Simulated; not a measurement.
# TiRb2Cl6, a composed functional +U: a self-consistent calculation at fixed positions

Program: an electronic-structure code (development build), plane waves with its own PAW datasets. The cell is a known structure type with other elements put in, then strained and with its atoms displaced. It was generated, and needn't be a real material.

## Input

Lengths are in Å, energies in eV and positions fractional. Keys for the starting density, mixing and convergence are left out.

```yaml
crystal:
  lattice:
    - [-0.120122, 4.997055, 4.992655]
    - [5.167185, -0.188871, 5.061403]
    - [5.10249, 5.001108, -0.124176]
  atoms:
    - { symbol: Ti, position: [0.999612, 0.991758, 0.024313] }
    - { symbol: Rb, position: [0.252086, 0.251779, 0.212281] }
    - { symbol: Rb, position: [0.728612, 0.763959, 0.757665] }
    - { symbol: Cl, position: [0.780368, 0.22895, 0.211539] }
    - { symbol: Cl, position: [0.244833, 0.793315, 0.211649] }
    - { symbol: Cl, position: [0.215758, 0.783376, 0.796228] }
    - { symbol: Cl, position: [0.733472, 0.228053, 0.791045] }
    - { symbol: Cl, position: [0.236507, 0.209754, 0.780828] }
    - { symbol: Cl, position: [0.71776, 0.791863, 0.235354] }
kpoints:
  mp_grid: { grid: [3, 3, 3], shift: [0.5, 0.5, 0.5] }
magnetization:
  spin_polarized: false
scf:
  occupations: { method: gaussian, width: 0.0617 }
  lower_state_search: "off"
hamiltonian:
  pseudopotentials: { kind: paw }
  xc:
    exchange: { pbe: { weight: 1.0, kappa: 1.003, mu: 0.2074 } }
    correlation: pbe
  hubbard:
    projectors: all-electron-ortho-atomic
    sites: [{ species: Ti, l: d, u_eff: 1.2 }]
basis:
  ecutwfc: 420
```

## Result

- Free energy: -15507.3013 eV per cell, -1723.0335 eV per atom (its zero depends on the PAW datasets)
- Energy extrapolated to zero smearing: -15507.3013 eV per cell
- Valence electrons: 72
- k-points at the start of the run: 14
- Spin: not polarised

Electrons near each atom are the smooth valence density's integral over a sphere (radii in Å: Ti 1.40, Rb 1.40, Cl 1.28). The spheres may overlap, only waves up to 11 Å⁻¹ are summed, and the values aren't ionic charges.

| Atom | Electrons |
|---|---|
| Ti 1 | 11.19 |
| Rb 2 | 7.45 |
| Rb 3 | 7.44 |
| Cl 4 | 6.28 |
| Cl 5 | 6.29 |
| Cl 6 | 6.27 |
| Cl 7 | 6.21 |
| Cl 8 | 6.26 |
| Cl 9 | 6.21 |

Eigenvalues of the Hubbard occupation matrices (for one spin):

- Ti 1 3d: 0.17 0.17 0.18 0.35 0.37

Long-wave Fourier components of the smooth valence density, as its integral over the cell times exp(-iG·r), in electrons:

| h k l | d, Å | Re | Im |
|---|---|---|---|
| 0 1 0 | 6.042 | 18.2 | 0.15 |
| 0 0 1 | 5.942 | 19.7 | -1.42 |
| 1 0 0 | 5.932 | 10.3 | -0.03 |
| 1 1 1 | 5.750 | 11.9 | -1.05 |
| 0 1 1 | 5.192 | 8.97 | -2.41 |
| 1 0 1 | 5.088 | 7.73 | -3.25 |
| 1 1 0 | 5.086 | 7.64 | -1.43 |
| 1 -1 0 | 3.702 | 9.80 | 0.37 |
| 0 1 -1 | 3.668 | 10.9 | 0.15 |
| 1 0 -1 | 3.655 | 10.0 | -0.45 |
| 1 2 1 | 3.612 | 10.4 | -0.43 |
| 1 1 2 | 3.570 | 10.0 | 0.97 |
| 2 1 1 | 3.530 | 9.30 | -2.01 |
| 0 2 1 | 3.152 | 5.00 | -0.29 |

This state isn't known to be the ground state.
